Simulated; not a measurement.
# I2O8Rb2, PBE: a self-consistent calculation at fixed positions

Program: an electronic-structure code (development build), plane waves with its own PAW datasets. The cell is a slab in vacuum. It was generated, and needn't be a real material.

## Input

Lengths are in Å, energies in eV and positions fractional. Keys for the starting density, mixing and convergence are left out.

```yaml
crystal:
  lattice:
    - [5.864904, 0.0, 0.0]
    - [-0.500271, -5.683028, 0.0]
    - [0.0, 0.0, 22.8305876]
  atoms:
    - { symbol: I, position: [0.857928, 0.148175, 0.47352845] }
    - { symbol: I, position: [0.924069, 0.644751, 0.62769246] }
    - { symbol: O, position: [0.221958, 0.305443, 0.37230754] }
    - { symbol: O, position: [0.676796, 0.994895, 0.52666809] }
    - { symbol: O, position: [0.428746, 0.878784, 0.37661592] }
    - { symbol: O, position: [0.1008, 0.246411, 0.51447899] }
    - { symbol: O, position: [0.963874, 0.870449, 0.42776872] }
    - { symbol: O, position: [0.12606, 0.765304, 0.57864655] }
    - { symbol: O, position: [0.723561, 0.320006, 0.43827856] }
    - { symbol: O, position: [0.686398, 0.521962, 0.57830856] }
    - { symbol: Rb, position: [0.348513, 0.621645, 0.47405806] }
    - { symbol: Rb, position: [0.428124, 0.136518, 0.6196489] }
kpoints:
  mp_grid: { grid: [3, 3, 1], shift: [0.0, 0.0, 0.0] }
magnetization:
  spin_polarized: false
scf:
  occupations: { method: fermi_dirac }
  lower_state_search: "off"
hamiltonian:
  pseudopotentials: { kind: paw }
  xc: pbe
efield:
  axis: 3
  dipole_correction: true
basis:
  ecutwfc: 420
```

## Result

- Free energy: -26075.3293 eV per cell, -2172.9441 eV per atom (its zero depends on the PAW datasets)
- Energy extrapolated to zero smearing: -26075.0510 eV per cell
- Valence electrons: 100
- k-points at the start of the run: 5
- Spin: not polarised

Electrons near each atom are the smooth valence density's integral over a sphere (radii in Å: I 1.40, O 0.95, Rb 1.40). The spheres may overlap, only waves up to 11 Å⁻¹ are summed, and the values aren't ionic charges.

| Atom | Electrons |
|---|---|
| I 1 | 17.33 |
| I 2 | 15.84 |
| O 3 | 5.08 |
| O 4 | 5.73 |
| O 5 | 5.09 |
| O 6 | 5.75 |
| O 7 | 5.39 |
| O 8 | 5.77 |
| O 9 | 6.05 |
| O 10 | 5.61 |
| Rb 11 | 7.48 |
| Rb 12 | 7.46 |

Long-wave Fourier components of the smooth valence density, as its integral over the cell times exp(-iG·r), in electrons:

| h k l | d, Å | Re | Im |
|---|---|---|---|
| 0 0 1 | 22.831 | -85.1 | 7.53 |
| 0 0 2 | 11.415 | 48.9 | -8.92 |
| 0 0 3 | 7.610 | -10.9 | 2.62 |
| 1 0 0 | 5.842 | 15.5 | 10.6 |
| 0 0 4 | 5.708 | -11.5 | 7.59 |
| 0 1 0 | 5.683 | 3.44 | -1.76 |
| 1 0 1 | 5.660 | -19.4 | -5.24 |
| 1 0 -1 | 5.660 | -7.76 | -16.5 |
| 0 1 1 | 5.515 | -13.7 | -3.43 |
| 0 1 -1 | 5.515 | 4.66 | 11.3 |
| 1 0 2 | 5.201 | 15.6 | 4.63 |
| 1 0 -2 | 5.201 | 2.28 | 17.7 |
| 0 1 2 | 5.087 | 20.8 | 1.71 |
| 0 1 -2 | 5.087 | -6.72 | -20.0 |

This state isn't known to be the ground state.
